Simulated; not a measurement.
# Er2Sc2, a composed functional: a self-consistent calculation at fixed positions

Program: an electronic-structure code (development build), plane waves with its own PAW datasets. The cell is disordered. It was generated, and needn't be a real material.

## Input

Lengths are in Å, energies in eV and positions fractional. Keys for the starting density, mixing and convergence are left out.

```yaml
crystal:
  lattice:
    - [4.436914, 0.400178, -0.628971]
    - [0.237638, 5.132526, -0.334377]
    - [-0.015948, 0.7975, 4.431124]
  atoms:
    - { symbol: Er, position: [0.627195, 0.891833, 0.365725], spin: 3.0 }
    - { symbol: Er, position: [0.240512, 0.707998, 0.840054], spin: 3.0 }
    - { symbol: Sc, position: [0.146181, 0.352646, 0.373234], spin: 0.0 }
    - { symbol: Sc, position: [0.815325, 0.206357, 0.849809], spin: 0.0 }
kpoints:
  mp_grid: { grid: [4, 4, 4], shift: [0.5, 0.5, 0.0] }
magnetization:
  spin_polarized: true
scf:
  occupations: { method: fermi_dirac }
hamiltonian:
  pseudopotentials: { kind: paw }
  xc:
    exchange: { pbe: { weight: 1.0, kappa: 1.205, mu: 0.2318 } }
    correlation: { pbe: 1.0 }
basis:
  ecutwfc: 420
```

## Result

- Free energy: -28505.5415 eV per cell, -7126.3854 eV per atom (its zero depends on the PAW datasets)
- Energy extrapolated to zero smearing: -28505.3410 eV per cell
- Valence electrons: 66
- k-points at the start of the run: 32
- Spin: collinear
- Total spin moment of the cell: about 4.4 μB

Electrons near each atom are the smooth valence density's integral over a sphere (radii in Å: Er 1.40, Sc 1.40). The spheres may overlap, only waves up to 11 Å⁻¹ are summed, and the values aren't ionic charges. The spin moments are the program's own, from other spheres that don't overlap.

| Atom | Electrons | Spin moment, μB |
|---|---|---|
| Er 1 | 20.09 | 2.48 |
| Er 2 | 20.10 | 2.48 |
| Sc 3 | 9.63 | -0.16 |
| Sc 4 | 9.63 | -0.17 |

Long-wave Fourier components of the smooth valence density, as its integral over the cell times exp(-iG·r), in electrons:

| h k l | d, Å | Re | Im |
|---|---|---|---|
| 0 1 0 | 5.051 | 6.68 | 14.0 |
| 0 0 1 | 4.427 | -3.24 | 2.53 |
| 1 0 0 | 4.406 | -2.91 | -3.94 |
| 1 1 0 | 3.619 | -0.80 | 5.99 |
| 0 1 1 | 3.573 | -10.4 | -6.59 |
| 1 0 -1 | 3.375 | -6.00 | -16.3 |
| 0 1 -1 | 3.130 | -2.22 | 9.12 |
| 1 -1 0 | 3.085 | -18.9 | 27.8 |
| 1 0 1 | 2.920 | 17.3 | -0.24 |
| 1 1 -1 | 2.834 | 25.7 | -29.6 |
| 1 -1 -1 | 2.780 | -19.0 | 5.85 |
| 1 1 1 | 2.771 | 21.5 | 30.7 |
| 0 2 0 | 2.525 | -14.4 | 8.42 |
| 1 2 0 | 2.360 | -13.2 | 2.69 |

This state isn't known to be the ground state. An open f shell has many self-consistent states, and a run often ends in a higher one.
